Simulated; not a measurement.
# PbTiO3, a composed functional: a self-consistent calculation at fixed positions

Program: an electronic-structure code (development build), plane waves with its own PAW datasets. The cell is strained, with displaced atoms. It was generated, and needn't be a real material.

## Input

Lengths are in Å, energies in eV and positions fractional. Keys for the starting density, mixing and convergence are left out.

```yaml
crystal:
  lattice:
    - [3.956951, -0.027666, 0.000613]
    - [-0.027666, 3.981973, 0.009235]
    - [0.000613, 0.009235, 3.996975]
  atoms:
    - { symbol: Pb, position: [0.018728, 0.006294, 0.065585] }
    - { symbol: Ti, position: [0.532799, 0.484008, 0.516648], spin: 1.0 }
    - { symbol: O, position: [0.99853, 0.506052, 0.486435] }
    - { symbol: O, position: [0.518685, 0.975505, 0.489527] }
    - { symbol: O, position: [0.417512, 0.493714, 0.997311] }
kpoints:
  mp_grid: { grid: [3, 3, 3], shift: [0, 0, 0] }
magnetization:
  spin_polarized: true
scf:
  occupations: { method: fermi_dirac }
hamiltonian:
  pseudopotentials: { kind: paw }
  xc:
    exchange: pbe
    correlation: pbe
    exx: { coeff: 0.274, omega: 0.269 }
basis:
  ecutwfc: 420
```

## Result

The hybrid ran on the mesh above. Its free energy and density were then corrected to a 5×5×5 mesh, by adding the change that a PBE run showed between the two meshes.

- Free energy: -16114.6282 eV per cell, -3222.9256 eV per atom (its zero depends on the PAW datasets)
- Valence electrons: 44
- k-points at the start of the run: 14
- Spin: collinear, with every site's spin moment under 0.01 μB

Electrons near each atom are the smooth valence density's integral over a sphere (radii in Å: Pb 1.40, Ti 1.40, O 0.95). The spheres may overlap, only waves up to 11 Å⁻¹ are summed, and the values aren't ionic charges.

| Atom | Electrons |
|---|---|
| Pb 1 | 11.79 |
| Ti 2 | 11.66 |
| O 3 | 5.75 |
| O 4 | 5.73 |
| O 5 | 5.71 |

Long-wave Fourier components of the smooth valence density, as the integral over the cell of the density times exp(-iG·r), in electrons:

| h k l | d, Å | Re | Im |
|---|---|---|---|
| 0 0 1 | 3.997 | -4.97 | -3.54 |
| 0 1 0 | 3.982 | -4.31 | -0.42 |
| 1 0 0 | 3.957 | -3.47 | -1.23 |
| 0 1 1 | 2.827 | 8.81 | -4.06 |
| 1 -1 0 | 2.826 | 8.72 | 0.40 |
| 0 1 -1 | 2.814 | 8.72 | 2.87 |
| 1 0 1 | 2.812 | 8.73 | -8.42 |
| 1 0 -1 | 2.811 | 9.46 | -1.24 |
| 1 1 0 | 2.787 | 8.47 | 0.47 |
| 1 -1 -1 | 2.311 | 10.0 | 3.20 |
| 1 -1 1 | 2.304 | 10.1 | 1.19 |
| 1 1 1 | 2.290 | 9.34 | 0.86 |
| 1 1 -1 | 2.283 | 9.92 | 2.71 |
| 0 0 2 | 1.998 | 16.6 | -3.10 |

This state isn't known to be the ground state. A hybrid can settle in a wrong state on a partly filled d or f shell, so these values are doubtful.
